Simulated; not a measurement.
# InTm, PBE: a self-consistent calculation at fixed positions

Program: an electronic-structure code (development build), plane waves with its own PAW datasets. The cell is a known structure type with other elements put in, at an estimated volume. It was generated, and needn't be a real material.

## Input

Lengths are in Å, energies in eV and positions fractional. Keys for the starting density, mixing and convergence are left out.

```yaml
crystal:
  lattice:
    - [0.0, 3.033199, 3.033199]
    - [3.033199, 0.0, 3.033199]
    - [3.033199, 3.033199, 0.0]
  atoms:
    - { symbol: In, position: [0.0, 0.0, 0.0] }
    - { symbol: Tm, position: [0.5, 0.5, 0.5] }
kpoints:
  mp_grid: { grid: [5, 5, 5], shift: [0.0, 0.0, 0.0] }
magnetization:
  spin_polarized: false
scf:
  occupations: { method: fermi_dirac }
  lower_state_search: "off"
hamiltonian:
  pseudopotentials: { kind: paw }
  xc: pbe
basis:
  ecutwfc: 420
```

## Result

- Free energy: -18509.3470 eV per cell, -9254.6735 eV per atom (its zero depends on the PAW datasets)
- Energy extrapolated to zero smearing: -18509.1660 eV per cell
- Valence electrons: 36
- k-points at the start of the run: 10
- Spin: not polarised

Electrons near each atom are the smooth valence density's integral over a sphere (radii in Å: In 1.40, Tm 1.40). The spheres may overlap, only waves up to 11 Å⁻¹ are summed, and the values aren't ionic charges.

| Atom | Electrons |
|---|---|
| In 1 | 11.59 |
| Tm 2 | 20.88 |

Long-wave Fourier components of the smooth valence density, as its integral over the cell times exp(-iG·r), in electrons:

| h k l | d, Å | Re | Im |
|---|---|---|---|
| 0 0 1 | 3.502 | -8.53 | 0.00 |
| 0 1 0 | 3.502 | -8.53 | 0.00 |
| 1 0 0 | 3.502 | -8.53 | 0.00 |
| 1 1 1 | 3.502 | -8.53 | 0.00 |
| 0 1 1 | 3.033 | 23.4 | 0.00 |
| 1 0 1 | 3.033 | 23.4 | 0.00 |
| 1 1 0 | 3.033 | 23.4 | 0.00 |
| 0 1 -1 | 2.145 | 17.7 | 0.00 |
| 1 0 -1 | 2.145 | 17.7 | 0.00 |
| 1 1 2 | 2.145 | 17.7 | 0.00 |
| 1 -1 0 | 2.145 | 17.7 | 0.00 |
| 1 2 1 | 2.145 | 17.7 | 0.00 |
| 2 1 1 | 2.145 | 17.7 | 0.00 |
| 1 1 -1 | 1.829 | -6.57 | 0.00 |

This state isn't known to be the ground state.
